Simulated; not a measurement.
# Ni3F2, a composed functional: a self-consistent calculation at fixed positions

Program: an electronic-structure code (development build), plane waves with its own PAW datasets. The cell is a known structure type with other elements put in, then strained and with its atoms displaced. It was generated, and needn't be a real material.

## Input

Lengths are in Å, energies in eV and positions fractional. Keys for the starting density, mixing and convergence are left out.

```yaml
crystal:
  lattice:
    - [0.02548, 2.975319, 0.11184]
    - [3.133018, 0.02548, 0.043046]
    - [1.504591, 1.30643, -5.35587]
  atoms:
    - { symbol: Ni, position: [0.73692, 0.223975, 0.502346], spin: 2.0 }
    - { symbol: Ni, position: [0.26091, 0.674268, 0.474347], spin: 2.0 }
    - { symbol: F, position: [0.401721, 0.360154, 0.245587] }
    - { symbol: F, position: [0.660202, 0.604632, 0.775942] }
    - { symbol: Ni, position: [0.055092, 0.043708, 0.977582], spin: 2.0 }
kpoints:
  mp_grid: { grid: [6, 6, 4], shift: [0, 0, 0] }
magnetization:
  spin_polarized: true
scf:
  occupations: { method: fermi_dirac }
hamiltonian:
  pseudopotentials: { kind: paw }
  xc:
    exchange: pbe
    correlation: pbe
    exx: { coeff: 0.23, omega: 0.146 }
basis:
  ecutwfc: 420
```

## Result

- Free energy: -19124.0080 eV per cell, -3824.8016 eV per atom (its zero depends on the PAW datasets)
- Energy extrapolated to zero smearing: -19123.9941 eV per cell
- Valence electrons: 68
- k-points at the start of the run: 76
- Spin: collinear
- Total spin moment of the cell: about 2.9 μB

Electrons near each atom are the smooth valence density's integral over a sphere (radii in Å: Ni 1.38, F 0.96). The spheres may overlap, only waves up to 11 Å⁻¹ are summed, and the values aren't ionic charges. The spin moments are the program's own, from other spheres that don't overlap.

| Atom | Electrons | Spin moment, μB |
|---|---|---|
| Ni 1 | 18.59 | 0.95 |
| Ni 2 | 18.73 | 0.91 |
| F 3 | 6.84 | 0.04 |
| F 4 | 6.74 | 0.01 |
| Ni 5 | 17.02 | 0.98 |

Long-wave Fourier components of the smooth valence density, as its integral over the cell times exp(-iG·r), in electrons:

| h k l | d, Å | Re | Im |
|---|---|---|---|
| 0 0 1 | 5.421 | -15.1 | -0.16 |
| 0 1 0 | 3.030 | 1.34 | -5.91 |
| 0 1 1 | 2.988 | 11.5 | 0.30 |
| 1 0 0 | 2.918 | 3.43 | -3.14 |
| 1 0 1 | 2.812 | 4.72 | -0.65 |
| 0 0 2 | 2.710 | 27.8 | 8.70 |
| 0 1 -1 | 2.398 | 18.4 | -3.40 |
| 1 0 -1 | 2.381 | 20.5 | -6.56 |
| 0 1 2 | 2.336 | 10.1 | -3.48 |
| 1 0 2 | 2.216 | 18.2 | -1.78 |
| 1 1 1 | 2.171 | -1.75 | -15.2 |
| 1 -1 0 | 2.139 | -1.13 | 3.28 |
| 1 1 0 | 2.067 | 29.2 | 0.55 |
| 1 -1 -1 | 2.013 | 29.5 | -9.99 |

This state isn't known to be the ground state.
